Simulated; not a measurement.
# F2Sr2Se2Cu2, PBE: a self-consistent calculation at fixed positions

Program: an electronic-structure code (development build), plane waves with its own PAW datasets. The cell matches entry 1528748 of the Crystallography Open Database, at 0.976 times its volume per atom.

## Input

Lengths are in Å, energies in eV and positions fractional. Keys for the starting density, mixing and convergence are left out.

```yaml
crystal:
  lattice:
    - [4.03047, 0.0, 0.0]
    - [0.0, 4.03047, 0.0]
    - [0.0, 0.0, 8.771208]
  atoms:
    - { symbol: F, position: [0.25, 0.75, 0.5] }
    - { symbol: F, position: [0.75, 0.25, 0.5] }
    - { symbol: Sr, position: [0.25, 0.25, 0.1601] }
    - { symbol: Sr, position: [0.75, 0.75, 0.8399] }
    - { symbol: Se, position: [0.25, 0.25, 0.6708] }
    - { symbol: Se, position: [0.75, 0.75, 0.3292] }
    - { symbol: Cu, position: [0.25, 0.75, 0.0] }
    - { symbol: Cu, position: [0.75, 0.25, 0.0] }
kpoints:
  mp_grid: { grid: [5, 5, 2], shift: [0.0, 0.0, 0.5] }
magnetization:
  spin_polarized: false
scf:
  occupations: { method: fermi_dirac }
  lower_state_search: "off"
hamiltonian:
  pseudopotentials: { kind: paw }
  xc: pbe
basis:
  ecutwfc: 420
```

## Result

- Free energy: -32885.8659 eV per cell, -4110.7332 eV per atom (its zero depends on the PAW datasets)
- Energy extrapolated to zero smearing: -32885.7182 eV per cell
- Valence electrons: 104
- k-points at the start of the run: 6
- Spin: not polarised

Electrons near each atom are the smooth valence density's integral over a sphere (radii in Å: F 0.96, Sr 1.40, Se 1.40, Cu 1.40). The spheres may overlap, only waves up to 11 Å⁻¹ are summed, and the values aren't ionic charges.

| Atom | Electrons |
|---|---|
| F 1 | 6.57 |
| F 2 | 6.57 |
| Sr 3 | 8.46 |
| Sr 4 | 8.46 |
| Se 5 | 14.60 |
| Se 6 | 14.60 |
| Cu 7 | 18.72 |
| Cu 8 | 18.72 |

Long-wave Fourier components of the smooth valence density, as its integral over the cell times exp(-iG·r), in electrons:

| h k l | d, Å | Re | Im |
|---|---|---|---|
| 0 0 1 | 8.771 | 18.0 | 0.00 |
| 0 0 2 | 4.386 | 25.8 | 0.00 |
| 0 1 1 | 3.662 | 11.7 | 0.00 |
| 0 1 -1 | 3.662 | -11.7 | 0.00 |
| 1 0 1 | 3.662 | 11.7 | 0.00 |
| 1 0 -1 | 3.662 | -11.7 | 0.00 |
| 0 1 2 | 2.968 | -26.2 | 0.00 |
| 0 1 -2 | 2.968 | 26.2 | 0.00 |
| 1 0 2 | 2.968 | -26.2 | 0.00 |
| 1 0 -2 | 2.968 | 26.2 | 0.00 |
| 0 0 3 | 2.924 | 30.3 | 0.00 |
| 1 1 0 | 2.850 | 9.60 | 0.00 |
| 1 -1 0 | 2.850 | -9.60 | 0.00 |
| 1 1 1 | 2.711 | 22.6 | 0.00 |

This state isn't known to be the ground state.
